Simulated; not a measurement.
# S7SrNb2Li2, PBEsol: a self-consistent calculation at fixed positions

Program: an electronic-structure code (development build), plane waves with its own PAW datasets. The cell is a slab in vacuum. It was generated, and needn't be a real material.

## Input

Lengths are in Å, energies in eV and positions fractional. Keys for the starting density, mixing and convergence are left out.

```yaml
crystal:
  lattice:
    - [11.483852, 0.0, 0.0]
    - [-1.226713, -4.54828, 0.0]
    - [0.0, 0.0, 21.11300383]
  atoms:
    - { symbol: S, position: [0.586314, 0.287154, 0.42642755] }
    - { symbol: S, position: [0.491397, 0.750392, 0.55402829] }
    - { symbol: Sr, position: [0.036182, 0.012144, 0.49043992] }
    - { symbol: S, position: [0.074533, 0.537906, 0.59740452] }
    - { symbol: Nb, position: [0.772534, 0.385313, 0.40495144] }
    - { symbol: Nb, position: [0.296819, 0.645673, 0.57340331] }
    - { symbol: Li, position: [0.562302, 0.290384, 0.54351651] }
    - { symbol: Li, position: [0.517046, 0.775883, 0.43542851] }
    - { symbol: S, position: [0.28377, 0.137884, 0.57563583] }
    - { symbol: S, position: [0.836919, 0.403129, 0.51449141] }
    - { symbol: S, position: [0.787826, 0.883429, 0.40259548] }
    - { symbol: S, position: [0.236048, 0.611107, 0.46263193] }
kpoints:
  mp_grid: { grid: [2, 4, 1], shift: [0.0, 0.5, 0.0] }
magnetization:
  spin_polarized: false
scf:
  occupations: { method: fermi_dirac }
  lower_state_search: "off"
hamiltonian:
  pseudopotentials: { kind: paw }
  xc: pbesol
efield:
  axis: 3
  dipole_correction: true
basis:
  ecutwfc: 420
```

## Result

- Free energy: -19091.7233 eV per cell, -1590.9769 eV per atom (its zero depends on the PAW datasets)
- Energy extrapolated to zero smearing: -19091.6296 eV per cell
- Valence electrons: 84
- k-points at the start of the run: 4
- Spin: not polarised

Electrons near each atom are the smooth valence density's integral over a sphere (radii in Å: S 1.32, Sr 1.40, Nb 1.40, Li 1.40). The spheres may overlap, only waves up to 11 Å⁻¹ are summed, and the values aren't ionic charges.

| Atom | Electrons |
|---|---|
| S 1 | 5.57 |
| S 2 | 5.50 |
| Sr 3 | 7.92 |
| S 4 | 5.13 |
| Nb 5 | 11.65 |
| Nb 6 | 11.51 |
| Li 7 | 2.57 |
| Li 8 | 2.60 |
| S 9 | 5.43 |
| S 10 | 5.17 |
| S 11 | 5.46 |
| S 12 | 5.22 |

Long-wave Fourier components of the smooth valence density, as its integral over the cell times exp(-iG·r), in electrons:

| h k l | d, Å | Re | Im |
|---|---|---|---|
| 0 0 1 | 21.113 | -74.7 | -1.14 |
| 1 0 0 | 11.088 | -0.03 | -1.18 |
| 0 0 2 | 10.556 | 50.7 | 1.09 |
| 1 0 1 | 9.816 | 18.2 | 1.66 |
| 1 0 -1 | 9.816 | -18.2 | 2.59 |
| 1 0 2 | 7.646 | -28.7 | -2.91 |
| 1 0 -2 | 7.646 | 29.7 | -5.60 |
| 0 0 3 | 7.038 | -21.3 | 0.54 |
| 1 0 3 | 5.942 | 27.6 | 3.27 |
| 1 0 -3 | 5.942 | -31.3 | 8.62 |
| 2 0 0 | 5.544 | -13.6 | 3.07 |
| 2 0 1 | 5.362 | 9.89 | 1.99 |
| 2 0 -1 | 5.362 | 11.7 | -7.19 |
| 0 0 4 | 5.278 | -3.65 | -3.08 |

This state isn't known to be the ground state.
